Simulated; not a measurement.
# Ga2Se2, r2SCAN: a self-consistent calculation at fixed positions

Program: an electronic-structure code (development build), plane waves with its own PAW datasets. The cell is disordered. It was generated, and needn't be a real material.

## Input

Lengths are in Å, energies in eV and positions fractional. Keys for the starting density, mixing and convergence are left out.

```yaml
crystal:
  lattice:
    - [4.162094, 0.208528, 0.643213]
    - [0.552969, 4.685534, -0.381317]
    - [-0.192213, 0.010466, 3.866103]
  atoms:
    - { symbol: Ga, position: [0.32516, 0.731229, 0.179898] }
    - { symbol: Ga, position: [0.3268, 0.147232, 0.708831] }
    - { symbol: Se, position: [0.767183, 0.251354, 0.173633] }
    - { symbol: Se, position: [0.869208, 0.765432, 0.734802] }
kpoints:
  mp_grid: { grid: [4, 4, 5], shift: [0.0, 0.5, 0.5] }
magnetization:
  spin_polarized: false
scf:
  occupations: { method: fermi_dirac }
  lower_state_search: "off"
hamiltonian:
  pseudopotentials: { kind: paw }
  xc: r2scan
basis:
  ecutwfc: 500
```

## Result

- Free energy: -18535.9266 eV per cell, -4633.9816 eV per atom (its zero depends on the PAW datasets)
- Energy extrapolated to zero smearing: -18535.8970 eV per cell
- Valence electrons: 58
- k-points at the start of the run: 40
- Spin: not polarised

Electrons near each atom are the smooth valence density's integral over a sphere (radii in Å: Ga 1.40, Se 1.40). The spheres may overlap, only waves up to 11 Å⁻¹ are summed, and the values aren't ionic charges.

| Atom | Electrons |
|---|---|
| Ga 1 | 11.90 |
| Ga 2 | 11.90 |
| Se 3 | 14.99 |
| Se 4 | 15.05 |

Long-wave Fourier components of the smooth valence density, as the integral over the cell of the density times exp(-iG·r), in electrons:

| h k l | d, Å | Re | Im |
|---|---|---|---|
| 0 1 0 | 4.654 | 6.46 | 2.03 |
| 1 0 0 | 4.139 | 0.51 | 3.60 |
| 0 0 1 | 3.830 | 6.25 | 1.97 |
| 1 1 0 | 3.376 | 3.37 | 2.44 |
| 0 1 -1 | 3.116 | 3.40 | -7.89 |
| 1 0 1 | 2.993 | 1.27 | 8.87 |
| 1 -1 0 | 2.870 | -5.71 | -8.49 |
| 0 1 1 | 2.821 | -6.97 | 6.75 |
| 1 0 -1 | 2.659 | -2.73 | -2.92 |
| 1 1 1 | 2.562 | 0.89 | -32.0 |
| 1 1 -1 | 2.505 | 19.6 | 27.3 |
| 1 -1 1 | 2.474 | 8.86 | 29.9 |
| 0 2 0 | 2.327 | -27.5 | -7.34 |
| 1 2 0 | 2.186 | -11.5 | -1.04 |

This state isn't known to be the ground state.
